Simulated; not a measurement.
# Si4Ce4, r2SCAN: a self-consistent calculation at fixed positions

Program: an electronic-structure code (development build), plane waves with its own PAW datasets. The cell is disordered. It was generated, and needn't be a real material.

## Input

Lengths are in Å, energies in eV and positions fractional. Keys for the starting density, mixing and convergence are left out.

```yaml
crystal:
  lattice:
    - [5.809615, -0.318179, 0.440675]
    - [-0.960865, 5.502947, 0.619799]
    - [-1.350763, -0.060841, 6.244454]
  atoms:
    - { symbol: Si, position: [0.129411, 0.290291, 0.709773] }
    - { symbol: Si, position: [0.837041, 0.986576, 0.086266] }
    - { symbol: Si, position: [0.733171, 0.129473, 0.734721] }
    - { symbol: Si, position: [0.36982, 0.122058, 0.535819] }
    - { symbol: Ce, position: [0.910431, 0.476403, 0.232569] }
    - { symbol: Ce, position: [0.02049, 0.757614, 0.737206] }
    - { symbol: Ce, position: [0.382529, 0.108084, 0.091701] }
    - { symbol: Ce, position: [0.463303, 0.649009, 0.484671] }
kpoints:
  mp_grid: { grid: [3, 4, 3], shift: [0.0, 0.0, 0.0] }
magnetization:
  spin_polarized: false
scf:
  occupations: { method: fermi_dirac }
  lower_state_search: standard
hamiltonian:
  pseudopotentials: { kind: paw }
  xc: r2scan
basis:
  ecutwfc: 500
```

## Result

- Free energy: -28915.6375 eV per cell, -3614.4547 eV per atom (its zero depends on the PAW datasets)
- Energy extrapolated to zero smearing: -28915.2902 eV per cell
- Valence electrons: 64
- k-points at the start of the run: 19
- Spin: not polarised

Electrons near each atom are the smooth valence density's integral over a sphere (radii in Å: Si 1.40, Ce 1.40). The spheres may overlap, only waves up to 11 Å⁻¹ are summed, and the values aren't ionic charges.

| Atom | Electrons |
|---|---|
| Si 1 | 3.70 |
| Si 2 | 3.41 |
| Si 3 | 3.58 |
| Si 4 | 3.68 |
| Ce 5 | 9.36 |
| Ce 6 | 9.48 |
| Ce 7 | 9.41 |
| Ce 8 | 9.44 |

Long-wave Fourier components of the smooth valence density, as its integral over the cell times exp(-iG·r), in electrons:

| h k l | d, Å | Re | Im |
|---|---|---|---|
| 0 0 1 | 6.292 | -2.64 | -0.91 |
| 1 0 0 | 5.663 | 2.34 | -3.41 |
| 0 1 0 | 5.456 | -0.49 | 2.58 |
| 1 0 -1 | 4.462 | 2.13 | -3.56 |
| 1 -1 0 | 4.394 | -4.68 | -7.90 |
| 0 1 1 | 4.364 | 2.56 | -3.04 |
| 1 0 1 | 3.995 | 6.86 | 6.00 |
| 1 -1 -1 | 3.938 | -2.47 | -13.1 |
| 0 1 -1 | 3.917 | 13.4 | -11.8 |
| 1 1 0 | 3.586 | -6.07 | -0.17 |
| 1 -1 1 | 3.341 | -2.93 | -3.11 |
| 0 0 2 | 3.146 | -3.37 | -8.01 |
| 1 1 1 | 3.118 | -14.2 | 9.06 |
| 1 1 -1 | 3.114 | 1.86 | -2.70 |

This state isn't known to be the ground state.
